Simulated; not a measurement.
# O8Mo2Hg2, a composed functional: a self-consistent calculation at fixed positions

Program: an electronic-structure code (development build), plane waves with its own PAW datasets. The cell is a slab in vacuum. It was generated, and needn't be a real material.

## Input

Lengths are in Å, energies in eV and positions fractional. Keys for the starting density, mixing and convergence are left out.

```yaml
crystal:
  lattice:
    - [5.230538, 0.0, 0.0]
    - [0.013942, 6.192134, 0.0]
    - [0.0, 0.0, 21.32720951]
  atoms:
    - { symbol: O, position: [0.005973, 0.143322, 0.40219069] }
    - { symbol: O, position: [0.825391, 0.605336, 0.55216217] }
    - { symbol: O, position: [0.333024, 0.437681, 0.55530283] }
    - { symbol: O, position: [0.505231, 0.955787, 0.39855191] }
    - { symbol: O, position: [0.584858, 0.406904, 0.4129983] }
    - { symbol: O, position: [0.262073, 0.892401, 0.54280161] }
    - { symbol: O, position: [0.747958, 0.155537, 0.54824111] }
    - { symbol: O, position: [0.091891, 0.678404, 0.4096974] }
    - { symbol: Mo, position: [0.145768, 0.724306, 0.60062619] }
    - { symbol: Mo, position: [0.639782, 0.32945, 0.60144809] }
    - { symbol: Hg, position: [0.187576, 0.281128, 0.48020253] }
    - { symbol: Hg, position: [0.649518, 0.780722, 0.47437864] }
kpoints:
  mp_grid: { grid: [4, 3, 1], shift: [0.5, 0.5, 0.0] }
magnetization:
  spin_polarized: false
scf:
  occupations: { method: fermi_dirac }
  lower_state_search: "off"
hamiltonian:
  pseudopotentials: { kind: paw }
  xc: { exchange: { pbe: 0.6, b88: 0.4 }, correlation: lyp }
efield:
  axis: 3
  dipole_correction: true
  amplitude: 0.195
basis:
  ecutwfc: 420
```

## Result

- Free energy: -42074.6051 eV per cell, -3506.2171 eV per atom (its zero depends on the PAW datasets)
- Energy extrapolated to zero smearing: -42074.2607 eV per cell
- Valence electrons: 116
- k-points at the start of the run: 6
- Spin: not polarised

Electrons near each atom are the smooth valence density's integral over a sphere (radii in Å: O 0.95, Mo 1.40, Hg 1.40). The spheres may overlap, only waves up to 11 Å⁻¹ are summed, and the values aren't ionic charges.

| Atom | Electrons |
|---|---|
| O 1 | 5.20 |
| O 2 | 5.56 |
| O 3 | 5.65 |
| O 4 | 5.21 |
| O 5 | 5.14 |
| O 6 | 5.65 |
| O 7 | 5.72 |
| O 8 | 5.11 |
| Mo 9 | 12.90 |
| Mo 10 | 13.22 |
| Hg 11 | 18.54 |
| Hg 12 | 18.43 |

Long-wave Fourier components of the smooth valence density, as its integral over the cell times exp(-iG·r), in electrons:

| h k l | d, Å | Re | Im |
|---|---|---|---|
| 0 0 1 | 21.327 | -104 | 4.45 |
| 0 0 2 | 10.664 | 72.2 | -6.11 |
| 0 0 3 | 7.109 | -33.7 | 4.26 |
| 0 1 0 | 6.192 | -7.92 | 0.57 |
| 0 1 1 | 5.947 | 6.28 | -7.47 |
| 0 1 -1 | 5.947 | 7.33 | 6.56 |
| 0 1 2 | 5.355 | -3.17 | 11.1 |
| 0 1 -2 | 5.355 | -4.55 | -10.8 |
| 0 0 4 | 5.332 | 1.55 | -0.33 |
| 1 0 0 | 5.231 | -4.62 | -2.29 |
| 1 0 1 | 5.080 | 4.38 | 2.64 |
| 1 0 -1 | 5.080 | 4.26 | 1.88 |
| 1 0 2 | 4.696 | -3.72 | -3.01 |
| 1 0 -2 | 4.696 | -3.38 | -1.39 |

This state isn't known to be the ground state.
